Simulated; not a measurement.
# Li2Mn4Ba8, a composed functional: a self-consistent calculation at fixed positions

Program: an electronic-structure code (development build), plane waves with its own PAW datasets. The cell is a known structure type with other elements put in, at an estimated volume. It was generated, and needn't be a real material.

## Input

Lengths are in Å, energies in eV and positions fractional. Keys for the starting density, mixing and convergence are left out.

```yaml
crystal:
  lattice:
    - [0.0, 5.7896, 5.7896]
    - [5.7896, 0.0, 5.7896]
    - [5.7896, 5.7896, 0.0]
  atoms:
    - { symbol: Li, position: [0.125, 0.125, 0.125] }
    - { symbol: Li, position: [0.875, 0.875, 0.875] }
    - { symbol: Mn, position: [0.5, 0.5, 0.5] }
    - { symbol: Mn, position: [0.0, 0.5, 0.5] }
    - { symbol: Mn, position: [0.5, 0.5, 0.0] }
    - { symbol: Mn, position: [0.5, 0.0, 0.5] }
    - { symbol: Ba, position: [0.2647, 0.2647, 0.2647] }
    - { symbol: Ba, position: [0.2941, 0.7353, 0.7353] }
    - { symbol: Ba, position: [0.2647, 0.2647, 0.7059] }
    - { symbol: Ba, position: [0.7353, 0.2941, 0.7353] }
    - { symbol: Ba, position: [0.7059, 0.2647, 0.2647] }
    - { symbol: Ba, position: [0.7353, 0.7353, 0.7353] }
    - { symbol: Ba, position: [0.2647, 0.7059, 0.2647] }
    - { symbol: Ba, position: [0.7353, 0.7353, 0.2941] }
kpoints:
  mp_grid: { grid: [3, 3, 3], shift: [0.0, 0.0, 0.0] }
magnetization:
  spin_polarized: false
scf:
  occupations: { method: fermi_dirac, width: 0.0104 }
  lower_state_search: "off"
hamiltonian:
  pseudopotentials: { kind: paw }
  xc:
    exchange: { pbe: { weight: 1.0, kappa: 0.838, mu: 0.2715 } }
    correlation: pbesol
basis:
  ecutwfc: 420
```

## Result

- Free energy: -64167.0703 eV per cell, -4583.3622 eV per atom (its zero depends on the PAW datasets)
- Energy extrapolated to zero smearing: -64167.0621 eV per cell
- Valence electrons: 146
- k-points at the start of the run: 4
- Spin: not polarised

Electrons near each atom are the smooth valence density's integral over a sphere (radii in Å: Li 1.40, Mn 1.40, Ba 1.40). The spheres may overlap, only waves up to 11 Å⁻¹ are summed, and the values aren't ionic charges.

| Atom | Electrons |
|---|---|
| Li 1 | 2.69 |
| Li 2 | 2.69 |
| Mn 3 | 14.79 |
| Mn 4 | 14.79 |
| Mn 5 | 14.79 |
| Mn 6 | 14.79 |
| Ba 7 | 7.64 |
| Ba 8 | 7.64 |
| Ba 9 | 7.64 |
| Ba 10 | 7.64 |
| Ba 11 | 7.64 |
| Ba 12 | 7.64 |
| Ba 13 | 7.64 |
| Ba 14 | 7.64 |

Long-wave Fourier components of the smooth valence density, as its integral over the cell times exp(-iG·r), in electrons:

| h k l | d, Å | Re | Im |
|---|---|---|---|
| 1 1 1 | 6.685 | 32.8 | 0.00 |
| 0 0 1 | 6.685 | -32.8 | 0.00 |
| 0 1 0 | 6.685 | -32.8 | 0.00 |
| 1 0 0 | 6.685 | -32.8 | 0.00 |
| 1 2 1 | 4.094 | -5.70 | 0.00 |
| 2 1 1 | 4.094 | -5.70 | 0.00 |
| 0 1 -1 | 4.094 | 5.70 | 0.00 |
| 1 0 -1 | 4.094 | 5.70 | 0.00 |
| 1 1 2 | 4.094 | -5.70 | 0.00 |
| 1 -1 0 | 4.094 | 5.70 | 0.00 |
| 0 1 2 | 3.491 | -24.0 | 0.00 |
| 0 2 1 | 3.491 | -24.0 | 0.00 |
| 1 0 2 | 3.491 | -24.0 | 0.00 |
| 1 2 0 | 3.491 | -24.0 | 0.00 |

This state isn't known to be the ground state.
